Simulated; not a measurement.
# F6Rb2KBe, PBE: a self-consistent calculation at fixed positions

Program: an electronic-structure code (development build), plane waves with its own PAW datasets. The cell is a known structure type with other elements put in, at an estimated volume. It was generated, and needn't be a real material.

## Input

Lengths are in Å, energies in eV and positions fractional. Keys for the starting density, mixing and convergence are left out.

```yaml
crystal:
  lattice:
    - [0.0, 4.356563, 4.356563]
    - [4.356563, 0.0, 4.356563]
    - [4.356563, 4.356563, 0.0]
  atoms:
    - { symbol: F, position: [0.78, 0.22, 0.22] }
    - { symbol: F, position: [0.22, 0.78, 0.22] }
    - { symbol: F, position: [0.22, 0.78, 0.78] }
    - { symbol: F, position: [0.78, 0.22, 0.78] }
    - { symbol: F, position: [0.22, 0.22, 0.78] }
    - { symbol: F, position: [0.78, 0.78, 0.22] }
    - { symbol: Rb, position: [0.25, 0.25, 0.25] }
    - { symbol: Rb, position: [0.75, 0.75, 0.75] }
    - { symbol: K, position: [0.5, 0.5, 0.5] }
    - { symbol: Be, position: [0.0, 0.0, 0.0] }
kpoints:
  mp_grid: { grid: [4, 4, 4], shift: [0.0, 0.0, 0.0] }
magnetization:
  spin_polarized: false
scf:
  occupations: { method: fermi_dirac }
  lower_state_search: "off"
hamiltonian:
  pseudopotentials: { kind: paw }
  xc: pbe
basis:
  ecutwfc: 420
```

## Result

- Free energy: -13023.6144 eV per cell, -1302.3614 eV per atom (its zero depends on the PAW datasets)
- Energy extrapolated to zero smearing: -13023.4648 eV per cell
- Valence electrons: 71
- k-points at the start of the run: 8
- Spin: not polarised

Electrons near each atom are the smooth valence density's integral over a sphere (radii in Å: F 0.96, Rb 1.40, K 1.40, Be 1.31). The spheres may overlap, only waves up to 11 Å⁻¹ are summed, and the values aren't ionic charges.

| Atom | Electrons |
|---|---|
| F 1 | 6.63 |
| F 2 | 6.63 |
| F 3 | 6.63 |
| F 4 | 6.63 |
| F 5 | 6.63 |
| F 6 | 6.63 |
| Rb 7 | 7.45 |
| Rb 8 | 7.45 |
| K 9 | 7.99 |
| Be 10 | 2.11 |

Long-wave Fourier components of the smooth valence density, as its integral over the cell times exp(-iG·r), in electrons:

| h k l | d, Å | Re | Im |
|---|---|---|---|
| 0 0 1 | 5.030 | 1.33 | 0.00 |
| 0 1 0 | 5.030 | 1.33 | 0.00 |
| 1 0 0 | 5.030 | 1.33 | 0.00 |
| 1 1 1 | 5.030 | 1.33 | 0.00 |
| 0 1 1 | 4.357 | 9.07 | 0.00 |
| 1 0 1 | 4.357 | 9.07 | 0.00 |
| 1 1 0 | 4.357 | 9.07 | 0.00 |
| 0 1 -1 | 3.081 | 4.64 | 0.00 |
| 1 0 -1 | 3.081 | 4.64 | 0.00 |
| 1 1 2 | 3.081 | 4.64 | 0.00 |
| 1 2 1 | 3.081 | 4.64 | 0.00 |
| 1 -1 0 | 3.081 | 4.64 | 0.00 |
| 2 1 1 | 3.081 | 4.64 | 0.00 |
| 1 1 -1 | 2.627 | -5.88 | 0.00 |

This state isn't known to be the ground state.
